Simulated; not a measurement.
# Br2Co2, PBE: a self-consistent calculation at fixed positions

Program: an electronic-structure code (development build), plane waves with its own PAW datasets. The cell is a slab in vacuum. It was generated, and needn't be a real material.

## Input

Lengths are in Å, energies in eV and positions fractional. Keys for the starting density, mixing and convergence are left out.

```yaml
crystal:
  lattice:
    - [5.048105, 0.0, 0.0]
    - [0.024794, 3.399619, 0.0]
    - [0.0, 0.0, 16.738222]
  atoms:
    - { symbol: Br, position: [0.203435, 0.880722, 0.061621] }
    - { symbol: Br, position: [0.694068, 0.957127, 0.226942] }
    - { symbol: Co, position: [0.670391, 0.495207, 0.081242] }
    - { symbol: Co, position: [0.224481, 0.406115, 0.21555] }
kpoints:
  mp_grid: { grid: [4, 5, 1], shift: [0.5, 0.0, 0.0] }
magnetization:
  spin_polarized: false
scf:
  occupations: { method: fermi_dirac }
  lower_state_search: "off"
hamiltonian:
  pseudopotentials: { kind: paw }
  xc: pbe
basis:
  ecutwfc: 420
```

## Result

- Free energy: -15813.3585 eV per cell, -3953.3396 eV per atom (its zero depends on the PAW datasets)
- Energy extrapolated to zero smearing: -15813.0387 eV per cell
- Valence electrons: 48
- k-points at the start of the run: 10
- Spin: not polarised

Electrons near each atom are the smooth valence density's integral over a sphere (radii in Å: Br 1.40, Co 1.39). The spheres may overlap, only waves up to 11 Å⁻¹ are summed, and the values aren't ionic charges.

| Atom | Electrons |
|---|---|
| Br 1 | 5.96 |
| Br 2 | 5.95 |
| Co 3 | 15.82 |
| Co 4 | 15.79 |

Long-wave Fourier components of the smooth valence density, as its integral over the cell times exp(-iG·r), in electrons:

| h k l | d, Å | Re | Im |
|---|---|---|---|
| 0 0 1 | 16.738 | 25.5 | -33.9 |
| 0 0 2 | 8.369 | -7.75 | -26.8 |
| 0 0 3 | 5.579 | -8.84 | -3.18 |
| 1 0 0 | 5.048 | -5.11 | -1.77 |
| 1 0 1 | 4.833 | -9.72 | 6.76 |
| 1 0 -1 | 4.833 | 0.48 | 2.05 |
| 1 0 2 | 4.322 | -0.28 | 16.7 |
| 1 0 -2 | 4.322 | -6.18 | 7.76 |
| 0 0 4 | 4.185 | 6.47 | -3.79 |
| 1 0 3 | 3.743 | 15.5 | 11.7 |
| 1 0 -3 | 3.743 | -16.6 | -0.44 |
| 0 1 0 | 3.400 | -18.3 | -4.44 |
| 0 0 5 | 3.348 | 1.70 | -19.1 |
| 0 1 1 | 3.332 | -16.6 | 13.3 |

This state isn't known to be the ground state.
